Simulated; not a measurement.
# NiMnIr, PBE: a self-consistent calculation at fixed positions

Program: an electronic-structure code (development build), plane waves with its own PAW datasets. The cell is a known structure type with other elements put in, at an estimated volume, with no exact symmetry. It was generated, and needn't be a real material.

## Input

Lengths are in Å, energies in eV and positions fractional. Keys for the starting density, mixing and convergence are left out.

```yaml
crystal:
  lattice:
    - [2.4681486, -0.02636305, 0.06335827]
    - [-1.28186975, 2.24126925, -0.12932528]
    - [-0.11384051, -0.06445515, 6.333791]
  atoms:
    - { symbol: Ni, position: [0.007874837, 0.957443464, 0.007202273], spin: 1.29, spin_axis: [0.0, 0.0, 1.0] }
    - { symbol: Mn, position: [0.321347708, 0.677008914, 0.336104994], spin: 2.89, spin_axis: [0.86603, 0.0, 0.5] }
    - { symbol: Ir, position: [0.658973648, 0.338182901, 0.66606827] }
kpoints:
  mp_grid: { grid: [8, 8, 3], shift: [0.5, 0.0, 0.0] }
magnetization:
  noncollinear: true
  spin_orbit: false
scf:
  occupations: { method: methfessel_paxton, width: 0.045 }
hamiltonian:
  pseudopotentials: { kind: paw }
  xc: pbe
basis:
  ecutwfc: 420
```

## Result

The moments were held by a constraint that the input above leaves out: spin_locking {"lock_directions": true}.

- Free energy: -21673.3633 eV per cell, -7224.4544 eV per atom (its zero depends on the PAW datasets)
- Energy extrapolated to zero smearing: -21673.3634 eV per cell
- Valence electrons: 50
- k-points at the start of the run: 96
- Spin: spinor wavefunctions
- Total spin moment of the cell: about (1.0, 0.0, 0.7) μB

Electrons near each atom are the smooth valence density's integral over a sphere (radii in Å: Ni 1.38, Mn 1.40, Ir 1.40). The spheres may overlap, only waves up to 11 Å⁻¹ are summed, and the values aren't ionic charges. The spin moments are the program's own, under a smooth weight round each atom that overlaps its neighbours', so an atom can show some of a neighbour's spin and they needn't add up to the total.

| Atom | Electrons | Spin moment (x, y, z), μB |
|---|---|---|
| Ni 1 | 18.03 | 0.02, 0.00, 0.13 |
| Mn 2 | 15.14 | 0.99, 0.00, 0.57 |
| Ir 3 | 16.73 | -0.07, 0.00, -0.04 |

Long-wave Fourier components of the smooth valence density, as its integral over the cell times exp(-iG·r), in electrons:

| h k l | d, Å | Re | Im |
|---|---|---|---|
| 0 0 1 | 6.326 | 2.21 | 0.39 |
| 0 0 2 | 3.163 | 3.73 | -0.84 |
| 0 1 0 | 2.226 | 3.71 | 4.61 |
| 1 -1 0 | 2.189 | 2.79 | -3.08 |
| 0 1 -1 | 2.136 | 3.20 | 2.34 |
| 1 0 0 | 2.129 | 4.12 | -2.36 |
| 0 0 3 | 2.109 | 24.9 | -1.83 |
| 1 -1 1 | 2.089 | 23.9 | -2.38 |
| 0 1 1 | 2.066 | 24.1 | 1.57 |
| 1 -1 -1 | 2.049 | 4.24 | -5.08 |
| 1 0 -1 | 2.030 | 23.9 | 0.91 |
| 1 0 1 | 2.006 | 3.78 | 0.17 |
| 0 1 -2 | 1.868 | 21.1 | 3.05 |
| 1 -1 2 | 1.827 | 3.37 | -6.09 |
